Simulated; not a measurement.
# Cs2Cd2Br6, r2SCAN: a self-consistent calculation at fixed positions

Program: an electronic-structure code (development build), plane waves with its own PAW datasets. The cell is disordered. It was generated, and needn't be a real material.

## Input

Lengths are in Å, energies in eV and positions fractional. Keys for the starting density, mixing and convergence are left out.

```yaml
crystal:
  lattice:
    - [7.696732, -0.088851, -0.925267]
    - [0.11342, 5.766521, 0.581216]
    - [0.450763, -0.157435, 7.423524]
  atoms:
    - { symbol: Cs, position: [0.005637, 0.31759, 0.174621] }
    - { symbol: Cs, position: [0.38544, 0.789699, 0.383432] }
    - { symbol: Cd, position: [0.532548, 0.997178, 0.945485] }
    - { symbol: Cd, position: [0.827299, 0.739066, 0.811166] }
    - { symbol: Br, position: [0.840677, 0.796232, 0.373632] }
    - { symbol: Br, position: [0.171191, 0.859762, 0.952721] }
    - { symbol: Br, position: [0.134413, 0.504171, 0.73686] }
    - { symbol: Br, position: [0.748611, 0.277865, 0.704758] }
    - { symbol: Br, position: [0.399517, 0.26333, 0.634588] }
    - { symbol: Br, position: [0.051483, 0.073518, 0.627884] }
kpoints:
  mp_grid: { grid: [3, 3, 3], shift: [0.5, 0.5, 0.5] }
magnetization:
  spin_polarized: false
scf:
  occupations: { method: methfessel_paxton, width: 0.0279 }
  lower_state_search: "off"
hamiltonian:
  pseudopotentials: { kind: paw }
  xc: r2scan
basis:
  ecutwfc: 500
```

## Result

- Free energy: -44669.6268 eV per cell, -4466.9627 eV per atom (its zero depends on the PAW datasets)
- Energy extrapolated to zero smearing: -44669.6267 eV per cell
- Valence electrons: 100
- k-points at the start of the run: 14
- Spin: not polarised

Electrons near each atom are the smooth valence density's integral over a sphere (radii in Å: Cs 1.40, Cd 1.40, Br 1.40). The spheres may overlap, only waves up to 11 Å⁻¹ are summed, and the values aren't ionic charges.

| Atom | Electrons |
|---|---|
| Cs 1 | 6.69 |
| Cs 2 | 6.69 |
| Cd 3 | 18.59 |
| Cd 4 | 18.56 |
| Br 5 | 6.09 |
| Br 6 | 6.18 |
| Br 7 | 6.13 |
| Br 8 | 6.09 |
| Br 9 | 6.14 |
| Br 10 | 6.14 |

Long-wave Fourier components of the smooth valence density, as the integral over the cell of the density times exp(-iG·r), in electrons:

| h k l | d, Å | Re | Im |
|---|---|---|---|
| 1 0 0 | 7.739 | 3.58 | 11.0 |
| 0 0 1 | 7.402 | 13.3 | 30.3 |
| 0 1 0 | 5.778 | 18.6 | 14.9 |
| 1 0 -1 | 5.513 | 3.85 | 4.44 |
| 1 0 1 | 5.199 | -18.3 | 8.07 |
| 0 1 1 | 4.743 | 8.99 | 9.40 |
| 1 1 0 | 4.632 | -27.3 | 6.43 |
| 1 -1 0 | 4.628 | -5.76 | -3.09 |
| 0 1 -1 | 4.388 | 17.3 | 4.16 |
| 1 -1 -1 | 4.112 | -27.7 | -7.08 |
| 1 1 1 | 3.979 | -31.8 | -10.2 |
| 1 1 -1 | 3.876 | -4.21 | 15.6 |
| 2 0 0 | 3.870 | 6.29 | 8.21 |
| 1 -1 1 | 3.760 | -3.09 | 5.12 |

This state isn't known to be the ground state.
